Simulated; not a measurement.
# H6Mn2O6, r2SCAN: a self-consistent calculation at fixed positions

Program: an electronic-structure code (development build), plane waves with its own PAW datasets. The cell is a known structure type with other elements put in, at an estimated volume. It was generated, and needn't be a real material.

## Input

Lengths are in Å, energies in eV and positions fractional. Keys for the starting density, mixing and convergence are left out.

```yaml
crystal:
  lattice:
    - [5.775434, 0.0, 0.0]
    - [-2.887717, 5.001676, 0.0]
    - [0.0, 0.0, 3.262847]
  atoms:
    - { symbol: H, position: [0.23, 0.14, 0.25] }
    - { symbol: H, position: [0.09, 0.23, 0.75] }
    - { symbol: H, position: [0.86, 0.09, 0.25] }
    - { symbol: H, position: [0.77, 0.86, 0.75] }
    - { symbol: H, position: [0.91, 0.77, 0.25] }
    - { symbol: H, position: [0.14, 0.91, 0.75] }
    - { symbol: Mn, position: [0.33333, 0.66667, 0.25] }
    - { symbol: Mn, position: [0.66666, 0.33333, 0.75] }
    - { symbol: O, position: [0.3945, 0.3101, 0.25] }
    - { symbol: O, position: [0.0844, 0.3945, 0.75] }
    - { symbol: O, position: [0.6899, 0.0844, 0.25] }
    - { symbol: O, position: [0.6055, 0.6899, 0.75] }
    - { symbol: O, position: [0.9156, 0.6055, 0.25] }
    - { symbol: O, position: [0.3101, 0.9156, 0.75] }
kpoints:
  mp_grid: { grid: [4, 4, 6], shift: [0.0, 0.0, 0.0] }
magnetization:
  spin_polarized: false
scf:
  occupations: { method: fermi_dirac, width: 0.0717 }
  lower_state_search: "off"
hamiltonian:
  pseudopotentials: { kind: paw }
  xc: r2scan
total_charge: -2
basis:
  ecutwfc: 500
```

## Result

- Free energy: -11288.1914 eV per cell, -806.2994 eV per atom (its zero depends on the PAW datasets)
- Energy extrapolated to zero smearing: -11288.0574 eV per cell
- Valence electrons: 74
- k-points at the start of the run: 16
- Spin: not polarised

Electrons near each atom are the smooth valence density's integral over a sphere (radii in Å: H 0.66, Mn 1.40, O 0.95). The spheres may overlap, only waves up to 11 Å⁻¹ are summed, and the values aren't ionic charges.

| Atom | Electrons |
|---|---|
| H 1 | 1.11 |
| H 2 | 1.11 |
| H 3 | 1.11 |
| H 4 | 1.11 |
| H 5 | 1.11 |
| H 6 | 1.11 |
| Mn 7 | 14.49 |
| Mn 8 | 14.49 |
| O 9 | 5.92 |
| O 10 | 5.92 |
| O 11 | 5.92 |
| O 12 | 5.92 |
| O 13 | 5.92 |
| O 14 | 5.92 |

Long-wave Fourier components of the smooth valence density, as its integral over the cell times exp(-iG·r), in electrons:

| h k l | d, Å | Re | Im |
|---|---|---|---|
| 0 1 0 | 5.002 | -13.7 | 0.00 |
| 1 0 0 | 5.002 | -13.7 | 0.00 |
| 1 -1 0 | 5.002 | -13.7 | 0.00 |
| 1 1 0 | 2.888 | 10.2 | 0.00 |
| 1 -2 0 | 2.888 | 10.2 | 0.00 |
| 2 -1 0 | 2.888 | 10.2 | 0.00 |
| 0 1 1 | 2.733 | 9.79 | 0.00 |
| 0 1 -1 | 2.733 | -9.79 | 0.00 |
| 1 0 1 | 2.733 | -9.79 | 0.00 |
| 1 0 -1 | 2.733 | 9.79 | 0.00 |
| 1 -1 1 | 2.733 | 9.79 | 0.00 |
| 1 -1 -1 | 2.733 | -9.79 | 0.00 |
| 0 2 0 | 2.501 | -9.97 | 0.00 |
| 2 0 0 | 2.501 | -9.97 | 0.00 |

This state isn't known to be the ground state.
